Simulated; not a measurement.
# Ga2Cu2Se3, r2SCAN: a self-consistent calculation at fixed positions

Program: an electronic-structure code (development build), plane waves with its own PAW datasets. The cell is a crystal's, with a point defect. It was generated, and needn't be a real material.

## Input

Lengths are in Å, energies in eV and positions fractional. Keys for the starting density, mixing and convergence are left out.

```yaml
crystal:
  lattice:
    - [3.302733, 5.621514, -0.151914]
    - [3.581942, -5.791274, 0.169685]
    - [2.125499, 0.090355, -5.350177]
  atoms:
    - { symbol: Ga, position: [0.987708, 0.007819, 0.724108] }
    - { symbol: Ga, position: [0.009045, 0.985195, 0.259607] }
    - { symbol: Cu, position: [0.347419, 0.649627, 0.757414] }
    - { symbol: Cu, position: [0.651685, 0.36329, 0.250646] }
    - { symbol: Se, position: [0.273869, 0.074657, 0.887148] }
    - { symbol: Se, position: [0.72798, 0.924504, 0.086253] }
    - { symbol: Se, position: [0.091851, 0.261027, 0.385941] }
kpoints:
  mp_grid: { grid: [4, 3, 4], shift: [0.5, 0.0, 0.5] }
magnetization:
  spin_polarized: false
scf:
  occupations: { method: fermi_dirac }
  lower_state_search: "off"
hamiltonian:
  pseudopotentials: { kind: paw }
  xc: r2scan
basis:
  ecutwfc: 500
```

## Result

- Free energy: -37269.9251 eV per cell, -5324.2750 eV per atom (its zero depends on the PAW datasets)
- Energy extrapolated to zero smearing: -37269.8756 eV per cell
- Valence electrons: 112
- k-points at the start of the run: 24
- Spin: not polarised

Electrons near each atom are the smooth valence density's integral over a sphere (radii in Å: Ga 1.40, Cu 1.40, Se 1.40). The spheres may overlap, only waves up to 11 Å⁻¹ are summed, and the values aren't ionic charges.

| Atom | Electrons |
|---|---|
| Ga 1 | 12.86 |
| Ga 2 | 13.02 |
| Cu 3 | 17.83 |
| Cu 4 | 17.82 |
| Se 5 | 15.31 |
| Se 6 | 15.33 |
| Se 7 | 15.57 |

Long-wave Fourier components of the smooth valence density, as its integral over the cell times exp(-iG·r), in electrons:

| h k l | d, Å | Re | Im |
|---|---|---|---|
| 0 1 0 | 5.739 | 25.6 | -12.7 |
| 1 -1 0 | 5.695 | 28.9 | 11.6 |
| 1 0 0 | 5.426 | 10.3 | -7.44 |
| 0 0 1 | 5.349 | 10.3 | -7.43 |
| 0 1 1 | 4.685 | -9.01 | 14.7 |
| 1 0 1 | 4.684 | 22.2 | -1.79 |
| 1 -1 1 | 4.010 | -12.9 | -11.6 |
| 1 -1 -1 | 3.797 | 11.7 | -1.42 |
| 0 1 -1 | 3.429 | 39.2 | 7.27 |
| 1 -2 0 | 3.363 | 53.0 | 6.60 |
| 1 1 1 | 3.339 | -3.68 | 11.5 |
| 1 0 -1 | 3.292 | -45.1 | 11.9 |
| 1 1 0 | 3.197 | 28.8 | -9.62 |
| 2 -1 0 | 3.174 | 34.3 | 6.83 |

This state isn't known to be the ground state.
